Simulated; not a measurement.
# V6, LDA with spin-orbit coupling: a self-consistent calculation at fixed positions

Program: an electronic-structure code (development build), plane waves with its own PAW datasets. The cell is a known structure type with other elements put in, then strained and with its atoms displaced. It was generated, and needn't be a real material.

## Input

Lengths are in Å, energies in eV and positions fractional. Keys for the starting density, mixing and convergence are left out.

```yaml
crystal:
  lattice:
    - [0.004314, 3.564898, 3.546929]
    - [3.537553, 0.025916, 3.525326]
    - [3.540513, 3.546257, 0.022955]
  atoms:
    - { symbol: V, position: [0.994523, 0.003676, 0.012593], spin: 2, spin_axis: [0.70653, 0.70767, 0.00458] }
    - { symbol: V, position: [0.243716, 0.251614, 0.261314], spin: -2, spin_axis: [0.70653, 0.70767, 0.00458] }
    - { symbol: V, position: [0.620589, 0.628697, 0.628015], spin: 2, spin_axis: [0.70653, 0.70767, 0.00458] }
    - { symbol: V, position: [0.123381, 0.62216, 0.628194], spin: -2, spin_axis: [0.70653, 0.70767, 0.00458] }
    - { symbol: V, position: [0.624459, 0.626938, 0.120297], spin: 2, spin_axis: [0.70653, 0.70767, 0.00458] }
    - { symbol: V, position: [0.619693, 0.124538, 0.634574], spin: -2, spin_axis: [0.70653, 0.70767, 0.00458] }
kpoints:
  mp_grid: { grid: [5, 5, 5], shift: [0.0, 0.0, 0.5] }
magnetization:
  noncollinear: true
  spin_orbit: true
scf:
  occupations: { method: gaussian, width: 0.0449 }
hamiltonian:
  pseudopotentials: { kind: paw_fr }
  xc: lda
basis:
  ecutwfc: 420
```

## Result

- Free energy: -17161.6889 eV per cell, -2860.2815 eV per atom (its zero depends on the PAW datasets)
- Energy extrapolated to zero smearing: -17161.6834 eV per cell
- Valence electrons: 78
- k-points at the start of the run: 125
- Spin: spinor wavefunctions, with every site's spin moment under 0.01 μB

Electrons near each atom are the smooth valence density's integral over a sphere (radii in Å: V 1.40). The spheres may overlap, only waves up to 11 Å⁻¹ are summed, and the values aren't ionic charges.

| Atom | Electrons |
|---|---|
| V 1 | 11.99 |
| V 2 | 11.99 |
| V 3 | 12.56 |
| V 4 | 12.57 |
| V 5 | 12.58 |
| V 6 | 12.58 |

Long-wave Fourier components of the smooth valence density, as its integral over the cell times exp(-iG·r), in electrons:

| h k l | d, Å | Re | Im |
|---|---|---|---|
| 1 1 1 | 4.102 | -3.66 | -5.04 |
| 1 0 0 | 4.095 | -4.19 | 4.16 |
| 0 0 1 | 4.066 | -4.01 | 4.33 |
| 0 1 0 | 4.062 | -4.14 | 4.10 |
| 1 0 1 | 3.542 | -0.39 | -0.12 |
| 0 1 1 | 3.537 | -0.06 | -0.20 |
| 1 1 0 | 3.524 | -0.64 | -0.18 |
| 2 1 1 | 2.514 | 14.3 | -0.23 |
| 1 1 2 | 2.506 | 14.1 | -2.66 |
| 1 -1 0 | 2.500 | 14.2 | 1.08 |
| 1 2 1 | 2.497 | 14.2 | -0.35 |
| 1 0 -1 | 2.496 | 14.1 | 2.56 |
| 0 1 -1 | 2.483 | 14.1 | 0.92 |
| 2 1 2 | 2.143 | 14.7 | -15.0 |

This state isn't known to be the ground state.
